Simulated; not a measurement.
# Mg3Zn3Ce3, PBE: a self-consistent calculation at fixed positions

Program: an electronic-structure code (development build), plane waves with its own PAW datasets. The cell is a known structure type with other elements put in, then strained and with its atoms displaced. It was generated, and needn't be a real material.

## Input

Lengths are in Å, energies in eV and positions fractional. Keys for the starting density, mixing and convergence are left out.

```yaml
crystal:
  lattice:
    - [3.728271, 6.42988, -0.003302]
    - [-3.648465, 6.383804, -0.14328]
    - [0.085667, -0.051793, 4.550819]
  atoms:
    - { symbol: Mg, position: [0.73907, 0.274553, 0.512654] }
    - { symbol: Mg, position: [0.306884, 0.947734, 0.466885] }
    - { symbol: Mg, position: [0.021325, 0.744808, 0.491224] }
    - { symbol: Zn, position: [0.991347, 0.996319, 0.964616] }
    - { symbol: Zn, position: [0.643539, 0.685605, 0.47477] }
    - { symbol: Zn, position: [0.296684, 0.348274, 0.483101] }
    - { symbol: Ce, position: [0.426586, 0.571432, 0.022451] }
    - { symbol: Ce, position: [0.623468, 0.964238, 0.976207] }
    - { symbol: Ce, position: [0.044063, 0.379012, 0.975497] }
kpoints:
  mp_grid: { grid: [3, 3, 4], shift: [0.5, 0.0, 0.5] }
magnetization:
  spin_polarized: false
scf:
  occupations: { method: fermi_dirac }
  lower_state_search: "off"
hamiltonian:
  pseudopotentials: { kind: paw }
  xc: pbe
basis:
  ecutwfc: 420
```

## Result

- Free energy: -35455.4795 eV per cell, -3939.4977 eV per atom (its zero depends on the PAW datasets)
- Energy extrapolated to zero smearing: -35455.0856 eV per cell
- Valence electrons: 102
- k-points at the start of the run: 18
- Spin: not polarised

Electrons near each atom are the smooth valence density's integral over a sphere (radii in Å: Mg 1.40, Zn 1.40, Ce 1.40). The spheres may overlap, only waves up to 11 Å⁻¹ are summed, and the values aren't ionic charges.

| Atom | Electrons |
|---|---|
| Mg 1 | 8.94 |
| Mg 2 | 9.13 |
| Mg 3 | 9.03 |
| Zn 4 | 11.27 |
| Zn 5 | 11.44 |
| Zn 6 | 11.35 |
| Ce 7 | 9.34 |
| Ce 8 | 9.32 |
| Ce 9 | 9.31 |

Long-wave Fourier components of the smooth valence density, as its integral over the cell times exp(-iG·r), in electrons:

| h k l | d, Å | Re | Im |
|---|---|---|---|
| 1 0 0 | 6.426 | -0.02 | -2.15 |
| 1 1 0 | 6.405 | 1.64 | -0.27 |
| 0 1 0 | 6.354 | 1.00 | 4.14 |
| 0 0 1 | 4.548 | -12.4 | -0.76 |
| 0 1 -1 | 3.778 | 5.63 | -6.16 |
| 1 0 1 | 3.750 | 6.32 | 6.96 |
| 1 1 -1 | 3.749 | 8.46 | 0.97 |
| 2 1 0 | 3.716 | 12.1 | 14.5 |
| 1 -1 0 | 3.686 | 10.9 | 5.70 |
| 1 0 -1 | 3.675 | 12.0 | -1.92 |
| 1 2 0 | 3.674 | 11.4 | -3.61 |
| 1 1 1 | 3.668 | 4.74 | 3.99 |
| 0 1 1 | 3.623 | 11.4 | -0.83 |
| 2 0 0 | 3.213 | 1.10 | -4.59 |

This state isn't known to be the ground state.
